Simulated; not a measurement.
# Cd2Sb2Sr, r2SCAN with spin-orbit coupling: a self-consistent calculation at fixed positions

Program: an electronic-structure code (development build), plane waves with its own PAW datasets. The cell is a known structure type with other elements put in, at an estimated volume. It was generated, and needn't be a real material.

## Input

Lengths are in Å, energies in eV and positions fractional. Keys for the starting density, mixing and convergence are left out.

```yaml
crystal:
  lattice:
    - [2.370448, 4.105735, 0.0]
    - [-2.370448, 4.105735, 0.0]
    - [0.0, 0.0, 7.74717]
  atoms:
    - { symbol: Cd, position: [0.3333, 0.3334, 0.6297] }
    - { symbol: Cd, position: [0.6667, 0.6666, 0.3703] }
    - { symbol: Sb, position: [0.3333, 0.3334, 0.2387] }
    - { symbol: Sb, position: [0.6667, 0.6666, 0.7613] }
    - { symbol: Sr, position: [0.0, 0.0, 0.0] }
kpoints:
  mp_grid: { grid: [5, 5, 3], shift: [0.0, 0.0, 0.5] }
magnetization:
  noncollinear: true
  spin_orbit: true
scf:
  occupations: { method: methfessel_paxton, width: 0.2212 }
hamiltonian:
  pseudopotentials: { kind: paw_fr }
  xc: r2scan
basis:
  ecutwfc: 500
```

## Result

- Free energy: -33050.8115 eV per cell, -6610.1623 eV per atom (its zero depends on the PAW datasets)
- Energy extrapolated to zero smearing: -33050.8119 eV per cell
- Valence electrons: 80
- k-points at the start of the run: 24
- Spin: spinor wavefunctions, with every site's spin moment under 0.01 μB

Electrons near each atom are the smooth valence density's integral over a sphere (radii in Å: Cd 1.40, Sb 1.40, Sr 1.40). The spheres may overlap, only waves up to 11 Å⁻¹ are summed, and the values aren't ionic charges.

| Atom | Electrons |
|---|---|
| Cd 1 | 18.67 |
| Cd 2 | 18.67 |
| Sb 3 | 13.24 |
| Sb 4 | 13.24 |
| Sr 5 | 8.03 |

Long-wave Fourier components of the smooth valence density, as its integral over the cell times exp(-iG·r), in electrons:

| h k l | d, Å | Re | Im |
|---|---|---|---|
| 0 0 1 | 7.747 | -15.1 | 0.00 |
| 0 1 0 | 4.106 | -20.8 | 0.00 |
| 1 0 0 | 4.106 | -20.8 | 0.00 |
| 1 1 0 | 4.106 | -20.8 | 0.00 |
| 0 0 2 | 3.874 | -17.2 | 0.00 |
| 0 1 1 | 3.628 | 16.3 | 0.00 |
| 0 1 -1 | 3.628 | 14.0 | 0.00 |
| 1 0 1 | 3.628 | 16.3 | 0.00 |
| 1 0 -1 | 3.628 | 14.0 | 0.00 |
| 1 1 1 | 3.628 | 14.0 | 0.00 |
| 1 1 -1 | 3.628 | 16.3 | 0.00 |
| 0 1 2 | 2.817 | -11.0 | 0.00 |
| 0 1 -2 | 2.817 | 37.7 | 0.00 |
| 1 0 2 | 2.817 | -11.0 | 0.00 |

This state isn't known to be the ground state.
